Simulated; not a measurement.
# Bi2IO8LuLa2Pd, PBE: a self-consistent calculation at fixed positions

Program: an electronic-structure code (development build), plane waves with its own PAW datasets. The cell is a stack of two films. It was generated, and needn't be a real material.

## Input

Lengths are in Å, energies in eV and positions fractional. Keys for the starting density, mixing and convergence are left out.

```yaml
crystal:
  lattice:
    - [3.96269, 0.002927, -0.00865]
    - [-0.002927, -3.948899, 0.004273]
    - [-0.036642, -0.018101, 16.715893]
  atoms:
    - { symbol: Bi, position: [0.554159, 0.137563, 0.190777] }
    - { symbol: Bi, position: [0.585501, 0.155519, 0.475437] }
    - { symbol: I, position: [0.079693, 0.668213, 0.069034] }
    - { symbol: O, position: [0.088222, 0.147549, 0.256952] }
    - { symbol: O, position: [0.562132, 0.644518, 0.26334] }
    - { symbol: O, position: [0.061892, 0.13189, 0.410913] }
    - { symbol: O, position: [0.533202, 0.665446, 0.404642] }
    - { symbol: Lu, position: [0.024998, 0.649556, 0.333469] }
    - { symbol: La, position: [0.115162, 0.31064, 0.756501] }
    - { symbol: La, position: [0.639249, 0.828361, 0.915937] }
    - { symbol: Pd, position: [0.6364, 0.823505, 0.634831], spin: 1.0 }
    - { symbol: O, position: [0.650474, 0.342133, 0.629125] }
    - { symbol: O, position: [0.131252, 0.837886, 0.634603] }
    - { symbol: O, position: [0.137487, 0.859502, 0.831205] }
    - { symbol: O, position: [0.628173, 0.336554, 0.828645] }
kpoints:
  mp_grid: { grid: [5, 5, 1], shift: [0.0, 0.0, 0.0] }
magnetization:
  spin_polarized: true
scf:
  occupations: { method: gaussian, width: 0.1257 }
hamiltonian:
  pseudopotentials: { kind: paw }
  xc: pbe
basis:
  ecutwfc: 420
```

## Result

- Free energy: -71060.1367 eV per cell, -4737.3424 eV per atom (its zero depends on the PAW datasets)
- Energy extrapolated to zero smearing: -71060.1161 eV per cell
- Valence electrons: 160
- k-points at the start of the run: 13
- Spin: collinear
- Total spin moment of the cell: about 0.3 μB

Electrons near each atom are the smooth valence density's integral over a sphere (radii in Å: Bi 1.40, I 1.40, O 0.95, Lu 1.40, La 1.40, Pd 1.40). The spheres may overlap, only waves up to 11 Å⁻¹ are summed, and the values aren't ionic charges. The spin moments are the program's own, from other spheres that don't overlap.

| Atom | Electrons | Spin moment, μB |
|---|---|---|
| Bi 1 | 12.74 | 0.00 |
| Bi 2 | 12.70 | 0.00 |
| I 3 | 15.18 | 0.00 |
| O 4 | 5.67 | 0.00 |
| O 5 | 5.67 | 0.00 |
| O 6 | 5.69 | 0.00 |
| O 7 | 5.68 | 0.00 |
| Lu 8 | 23.00 | 0.00 |
| La 9 | 8.36 | 0.00 |
| La 10 | 8.25 | -0.01 |
| Pd 11 | 17.75 | 0.13 |
| O 12 | 5.65 | 0.05 |
| O 13 | 5.62 | 0.09 |
| O 14 | 5.71 | 0.00 |
| O 15 | 5.70 | 0.00 |

Long-wave Fourier components of the smooth valence density, as its integral over the cell times exp(-iG·r), in electrons:

| h k l | d, Å | Re | Im |
|---|---|---|---|
| 0 0 1 | 16.716 | -21.6 | -14.1 |
| 0 0 2 | 8.358 | -19.7 | 5.88 |
| 0 0 3 | 5.572 | 17.6 | 0.83 |
| 0 0 4 | 4.179 | -25.5 | -8.78 |
| 1 0 0 | 3.963 | 3.74 | 8.81 |
| 0 1 0 | 3.949 | 2.28 | 23.1 |
| 1 0 -1 | 3.860 | 16.5 | 4.16 |
| 1 0 1 | 3.852 | -0.64 | -25.0 |
| 0 1 1 | 3.845 | -0.33 | 12.1 |
| 0 1 -1 | 3.841 | -8.98 | -7.18 |
| 1 0 -2 | 3.587 | -14.7 | -11.5 |
| 1 0 2 | 3.575 | -1.10 | 21.2 |
| 0 1 2 | 3.573 | 4.22 | -7.81 |
| 0 1 -2 | 3.567 | 5.85 | 13.1 |

This state isn't known to be the ground state.
